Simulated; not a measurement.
# Si2Rh3Hf, PBE: a self-consistent calculation at fixed positions

Program: an electronic-structure code (development build), plane waves with its own PAW datasets. The cell is a known structure type with other elements put in, then strained and with its atoms displaced. It was generated, and needn't be a real material.

## Input

Lengths are in Å, energies in eV and positions fractional. Keys for the starting density, mixing and convergence are left out.

```yaml
crystal:
  lattice:
    - [2.736803, 4.746375, 0.014531]
    - [-2.66736, 4.706282, -0.007397]
    - [0.013755, 0.002583, 3.430183]
  atoms:
    - { symbol: Si, position: [0.319923, 0.338039, 0.985883] }
    - { symbol: Si, position: [0.669002, 0.663462, 0.990525] }
    - { symbol: Rh, position: [0.501616, 0.489936, 0.518799] }
    - { symbol: Rh, position: [0.49919, 0.00384, 0.478611] }
    - { symbol: Rh, position: [0.99421, 0.485897, 0.489589] }
    - { symbol: Hf, position: [0.994293, 0.967845, 0.986642] }
kpoints:
  mp_grid: { grid: [4, 4, 5], shift: [0.5, 0.0, 0.0] }
magnetization:
  spin_polarized: false
scf:
  occupations: { method: fermi_dirac }
  lower_state_search: "off"
hamiltonian:
  pseudopotentials: { kind: paw }
  xc: pbe
basis:
  ecutwfc: 420
```

## Result

- Free energy: -36205.5747 eV per cell, -6034.2624 eV per atom (its zero depends on the PAW datasets)
- Energy extrapolated to zero smearing: -36205.5235 eV per cell
- Valence electrons: 85
- k-points at the start of the run: 40
- Spin: not polarised

Electrons near each atom are the smooth valence density's integral over a sphere (radii in Å: Si 1.40, Rh 1.40, Hf 1.40). The spheres may overlap, only waves up to 11 Å⁻¹ are summed, and the values aren't ionic charges.

| Atom | Electrons |
|---|---|
| Si 1 | 4.48 |
| Si 2 | 4.41 |
| Rh 3 | 16.81 |
| Rh 4 | 16.84 |
| Rh 5 | 16.88 |
| Hf 6 | 23.69 |

Long-wave Fourier components of the smooth valence density, as its integral over the cell times exp(-iG·r), in electrons:

| h k l | d, Å | Re | Im |
|---|---|---|---|
| 1 1 0 | 4.726 | 4.60 | 4.30 |
| 1 0 0 | 4.721 | 5.40 | 1.28 |
| 0 1 0 | 4.662 | 4.77 | 1.88 |
| 0 0 1 | 3.430 | -13.8 | 0.85 |
| 1 0 1 | 2.785 | 25.4 | 0.95 |
| 1 1 1 | 2.778 | 24.3 | 8.84 |
| 1 1 -1 | 2.774 | 25.2 | -0.12 |
| 0 1 -1 | 2.771 | 25.2 | 5.66 |
| 1 0 -1 | 2.765 | 25.3 | -0.65 |
| 0 1 1 | 2.755 | 24.6 | 4.37 |
| 2 1 0 | 2.739 | 7.43 | 2.35 |
| 1 2 0 | 2.704 | 6.10 | 8.25 |
| 1 -1 0 | 2.702 | 7.55 | -3.09 |
| 2 2 0 | 2.363 | 37.3 | 9.22 |

This state isn't known to be the ground state.
